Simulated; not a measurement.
# InK3F6, r2SCAN: a self-consistent calculation at fixed positions

Program: an electronic-structure code (development build), plane waves with its own PAW datasets. The cell is a known structure type with other elements put in, at an estimated volume, with no exact symmetry. It was generated, and needn't be a real material.

## Input

Lengths are in Å, energies in eV and positions fractional. Keys for the starting density, mixing and convergence are left out.

```yaml
crystal:
  lattice:
    - [-0.0034215, 4.51364519, 4.45928991]
    - [4.54817905, -0.08577234, 4.54164075]
    - [4.40729932, 4.45511528, 0.0551074]
  atoms:
    - { symbol: In, position: [0.010293, 0.013766, 0.007909] }
    - { symbol: K, position: [0.514166, 0.474176, 0.507648] }
    - { symbol: K, position: [0.280543, 0.238527, 0.240178] }
    - { symbol: K, position: [0.743308, 0.762095, 0.743108] }
    - { symbol: F, position: [0.24674, 0.228194, 0.743519] }
    - { symbol: F, position: [0.728299, 0.775311, 0.241414] }
    - { symbol: F, position: [0.782984, 0.218052, 0.207281] }
    - { symbol: F, position: [0.229289, 0.769211, 0.760968] }
    - { symbol: F, position: [0.239006, 0.772597, 0.227409] }
    - { symbol: F, position: [0.771373, 0.199527, 0.785645] }
kpoints:
  mp_grid: { grid: [4, 4, 4], shift: [0.0, 0.5, 0.5] }
magnetization:
  spin_polarized: false
scf:
  occupations: { method: fermi_dirac, width: 0.0389 }
  lower_state_search: "off"
hamiltonian:
  pseudopotentials: { kind: paw }
  xc: r2scan
basis:
  ecutwfc: 500
```

## Result

- Free energy: -15108.7094 eV per cell, -1510.8709 eV per atom (its zero depends on the PAW datasets)
- Energy extrapolated to zero smearing: -15108.7094 eV per cell
- Valence electrons: 82
- k-points at the start of the run: 32
- Spin: not polarised

Electrons near each atom are the smooth valence density's integral over a sphere (radii in Å: In 1.40, K 1.40, F 0.96). The spheres may overlap, only waves up to 11 Å⁻¹ are summed, and the values aren't ionic charges.

| Atom | Electrons |
|---|---|
| In 1 | 11.97 |
| K 2 | 8.01 |
| K 3 | 7.78 |
| K 4 | 7.78 |
| F 5 | 6.76 |
| F 6 | 6.71 |
| F 7 | 6.83 |
| F 8 | 6.71 |
| F 9 | 6.74 |
| F 10 | 6.74 |

Long-wave Fourier components of the smooth valence density, as the integral over the cell of the density times exp(-iG·r), in electrons:

| h k l | d, Å | Re | Im |
|---|---|---|---|
| 0 1 0 | 5.307 | 11.3 | -1.60 |
| 1 0 0 | 5.178 | 4.22 | -0.08 |
| 1 1 1 | 5.175 | 7.27 | -1.70 |
| 0 0 1 | 5.089 | 7.87 | 0.01 |
| 1 0 1 | 4.526 | 16.4 | 1.64 |
| 0 1 1 | 4.476 | 16.6 | -1.81 |
| 1 1 0 | 4.471 | 15.8 | -0.07 |
| 1 -1 0 | 3.234 | 13.2 | 1.22 |
| 1 2 1 | 3.213 | 12.8 | -3.05 |
| 0 1 -1 | 3.189 | 13.4 | -1.11 |
| 2 1 1 | 3.172 | 12.1 | -4.72 |
| 1 1 2 | 3.133 | 12.9 | -1.76 |
| 1 0 -1 | 3.116 | 12.6 | -0.44 |
| 1 -1 1 | 2.760 | -0.42 | 2.42 |

This state isn't known to be the ground state.
